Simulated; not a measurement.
# Mo2Ir6, a composed functional: a self-consistent calculation at fixed positions

Program: an electronic-structure code (development build), plane waves with its own PAW datasets. The cell is a known structure type with other elements put in, at an estimated volume. It was generated, and needn't be a real material.

## Input

Lengths are in Å, energies in eV and positions fractional. Keys for the starting density, mixing and convergence are left out.

```yaml
crystal:
  lattice:
    - [2.778311, 4.812171, 0.0]
    - [-2.778311, 4.812171, 0.0]
    - [0.0, 0.0, 4.430224]
  atoms:
    - { symbol: Mo, position: [0.3333, 0.3334, 0.25] }
    - { symbol: Mo, position: [0.6666, 0.6667, 0.75] }
    - { symbol: Ir, position: [0.833, 0.833, 0.25] }
    - { symbol: Ir, position: [0.167, 0.666, 0.75] }
    - { symbol: Ir, position: [0.334, 0.833, 0.25] }
    - { symbol: Ir, position: [0.167, 0.167, 0.75] }
    - { symbol: Ir, position: [0.833, 0.334, 0.25] }
    - { symbol: Ir, position: [0.666, 0.167, 0.75] }
kpoints:
  mp_grid: { grid: [2, 2, 3], shift: [0, 0, 0] }
magnetization:
  spin_polarized: false
scf:
  occupations: { method: fermi_dirac }
hamiltonian:
  pseudopotentials: { kind: paw }
  xc:
    exchange: pbe
    correlation: pbe
    exx: [{ coeff: 0.167, omega: 0.827 }, { coeff: 0.03 }]
basis:
  ecutwfc: 420
```

## Result

The hybrid ran on the mesh above. Its free energy and density were then corrected to a 4×4×4 mesh, by adding the change that a PBE run showed between the two meshes.

- Free energy: -81534.4761 eV per cell, -10191.8095 eV per atom (its zero depends on the PAW datasets)
- Valence electrons: 130
- k-points at the start of the run: 6
- Spin: not polarised

Electrons near each atom are the smooth valence density's integral over a sphere (radii in Å: Mo 1.40, Ir 1.40). The spheres may overlap, only waves up to 11 Å⁻¹ are summed, and the values aren't ionic charges.

| Atom | Electrons |
|---|---|
| Mo 1 | 12.77 |
| Mo 2 | 12.77 |
| Ir 3 | 16.16 |
| Ir 4 | 16.16 |
| Ir 5 | 16.16 |
| Ir 6 | 16.16 |
| Ir 7 | 16.16 |
| Ir 8 | 16.16 |

Long-wave Fourier components of the smooth valence density, as its integral over the cell times exp(-iG·r), in electrons:

| h k l | d, Å | Re | Im |
|---|---|---|---|
| 0 1 0 | 4.812 | 2.55 | 0.00 |
| 1 0 0 | 4.812 | 2.55 | 0.00 |
| 1 1 0 | 4.812 | 2.55 | 0.00 |
| 0 1 1 | 3.259 | 4.26 | 0.00 |
| 0 1 -1 | 3.259 | -4.26 | 0.00 |
| 1 0 1 | 3.259 | 4.26 | 0.00 |
| 1 0 -1 | 3.259 | -4.26 | 0.00 |
| 1 1 1 | 3.259 | -4.25 | 0.00 |
| 1 1 -1 | 3.259 | 4.25 | 0.00 |
| 1 -1 0 | 2.778 | -4.26 | 0.01 |
| 1 2 0 | 2.778 | -4.26 | 0.00 |
| 2 1 0 | 2.778 | -4.26 | 0.00 |
| 0 2 0 | 2.406 | -28.6 | 0.00 |
| 2 0 0 | 2.406 | -28.6 | 0.00 |

This state isn't known to be the ground state.
